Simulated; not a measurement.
# Na3CO4F, r2SCAN: a self-consistent calculation at fixed positions

Program: an electronic-structure code (development build), plane waves with its own PAW datasets. The cell is a known structure type with other elements put in, at an estimated volume. It was generated, and needn't be a real material.

## Input

Lengths are in Å, energies in eV and positions fractional. Keys for the starting density, mixing and convergence are left out.

```yaml
crystal:
  lattice:
    - [4.694486, 0.0, 0.0]
    - [-0.147461, 4.692171, 0.0]
    - [-0.147461, -0.152169, 4.6897]
  atoms:
    - { symbol: Na, position: [0.5, 0.5, 0.0] }
    - { symbol: Na, position: [0.0, 0.5, 0.5] }
    - { symbol: Na, position: [0.5, 0.0, 0.5] }
    - { symbol: C, position: [0.496, 0.496, 0.496] }
    - { symbol: O, position: [0.315, 0.315, 0.315] }
    - { symbol: O, position: [0.671, 0.671, 0.325] }
    - { symbol: O, position: [0.325, 0.671, 0.671] }
    - { symbol: O, position: [0.671, 0.325, 0.671] }
    - { symbol: F, position: [0.0, 0.0, 0.0] }
kpoints:
  mp_grid: { grid: [4, 4, 4], shift: [0.5, 0.5, 0.5] }
magnetization:
  spin_polarized: false
scf:
  occupations: { method: fermi_dirac, width: 0.0927 }
  lower_state_search: "off"
hamiltonian:
  pseudopotentials: { kind: paw }
  xc: r2scan
basis:
  ecutwfc: 500
```

## Result

- Free energy: -7793.8922 eV per cell, -865.9880 eV per atom (its zero depends on the PAW datasets)
- Energy extrapolated to zero smearing: -7793.6946 eV per cell
- Valence electrons: 62
- k-points at the start of the run: 10
- Spin: not polarised

Electrons near each atom are the smooth valence density's integral over a sphere (radii in Å: Na 1.40, C 1.06, O 0.95, F 0.96). The spheres may overlap, only waves up to 11 Å⁻¹ are summed, and the values aren't ionic charges.

| Atom | Electrons |
|---|---|
| Na 1 | 9.75 |
| Na 2 | 9.75 |
| Na 3 | 9.75 |
| C 4 | 5.34 |
| O 5 | 5.83 |
| O 6 | 5.87 |
| O 7 | 5.87 |
| O 8 | 5.87 |
| F 9 | 6.51 |

Long-wave Fourier components of the smooth valence density, as its integral over the cell times exp(-iG·r), in electrons:

| h k l | d, Å | Re | Im |
|---|---|---|---|
| 0 0 1 | 4.690 | -13.9 | -0.33 |
| 1 0 0 | 4.690 | -13.9 | -0.33 |
| 0 1 0 | 4.690 | -13.9 | -0.33 |
| 0 1 -1 | 3.371 | 5.19 | 0.00 |
| 1 0 -1 | 3.371 | 5.19 | 0.00 |
| 1 -1 0 | 3.371 | 5.19 | 0.00 |
| 1 0 1 | 3.264 | 4.62 | -0.18 |
| 0 1 1 | 3.264 | 4.62 | -0.18 |
| 1 1 0 | 3.264 | 4.62 | -0.18 |
| 1 1 -1 | 2.737 | 21.4 | -12.0 |
| 1 -1 1 | 2.737 | 21.4 | -12.0 |
| 1 -1 -1 | 2.737 | 21.4 | 12.0 |
| 1 1 1 | 2.624 | 20.0 | 12.0 |
| 0 0 2 | 2.345 | 15.2 | -0.42 |

This state isn't known to be the ground state.
